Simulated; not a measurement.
# Ge2Lu2Ag2, PBE: a self-consistent calculation at fixed positions

Program: an electronic-structure code (development build), plane waves with its own PAW datasets. The cell is a known structure type with other elements put in, then strained and with its atoms displaced. It was generated, and needn't be a real material.

## Input

Lengths are in Å, energies in eV and positions fractional. Keys for the starting density, mixing and convergence are left out.

```yaml
crystal:
  lattice:
    - [4.483495, -0.002533, 0.042399]
    - [-2.243941, 3.955891, 0.050382]
    - [0.066155, 0.128967, 7.04237]
  atoms:
    - { symbol: Ge, position: [0.33475, 0.627777, 0.261821] }
    - { symbol: Ge, position: [0.658609, 0.323398, 0.781307] }
    - { symbol: Lu, position: [0.035374, 0.023601, 0.01428] }
    - { symbol: Lu, position: [0.988702, 0.981579, 0.506669] }
    - { symbol: Ag, position: [0.373345, 0.68138, 0.706328] }
    - { symbol: Ag, position: [0.642074, 0.331901, 0.175665] }
kpoints:
  mp_grid: { grid: [5, 5, 3], shift: [0.0, 0.5, 0.0] }
magnetization:
  spin_polarized: false
scf:
  occupations: { method: fermi_dirac }
  lower_state_search: "off"
hamiltonian:
  pseudopotentials: { kind: paw }
  xc: pbe
basis:
  ecutwfc: 420
```

## Result

- Free energy: -53238.3402 eV per cell, -8873.0567 eV per atom (its zero depends on the PAW datasets)
- Energy extrapolated to zero smearing: -53238.3190 eV per cell
- Valence electrons: 116
- k-points at the start of the run: 38
- Spin: not polarised

Electrons near each atom are the smooth valence density's integral over a sphere (radii in Å: Ge 1.40, Lu 1.40, Ag 1.40). The spheres may overlap, only waves up to 11 Å⁻¹ are summed, and the values aren't ionic charges.

| Atom | Electrons |
|---|---|
| Ge 1 | 13.02 |
| Ge 2 | 13.02 |
| Lu 3 | 22.92 |
| Lu 4 | 22.81 |
| Ag 5 | 18.26 |
| Ag 6 | 18.30 |

Long-wave Fourier components of the smooth valence density, as the integral over the cell of the density times exp(-iG·r), in electrons:

| h k l | d, Å | Re | Im |
|---|---|---|---|
| 0 0 1 | 7.038 | 4.64 | -0.08 |
| 0 1 0 | 3.953 | 12.7 | -2.03 |
| 1 -1 0 | 3.902 | 19.7 | -1.08 |
| 1 0 0 | 3.897 | 7.28 | -2.25 |
| 0 0 2 | 3.519 | -3.47 | -17.9 |
| 0 1 1 | 3.501 | -8.54 | -13.9 |
| 1 0 1 | 3.460 | -1.37 | 1.85 |
| 1 -1 -1 | 3.415 | 3.23 | -8.80 |
| 1 -1 1 | 3.411 | -6.90 | -15.8 |
| 0 1 -1 | 3.394 | 4.47 | -18.3 |
| 1 0 -1 | 3.361 | -3.43 | 7.12 |
| 0 1 2 | 2.677 | 48.0 | -1.99 |
| 1 0 2 | 2.658 | 51.7 | 3.30 |
| 1 -1 -2 | 2.615 | 45.0 | -5.20 |

This state isn't known to be the ground state.
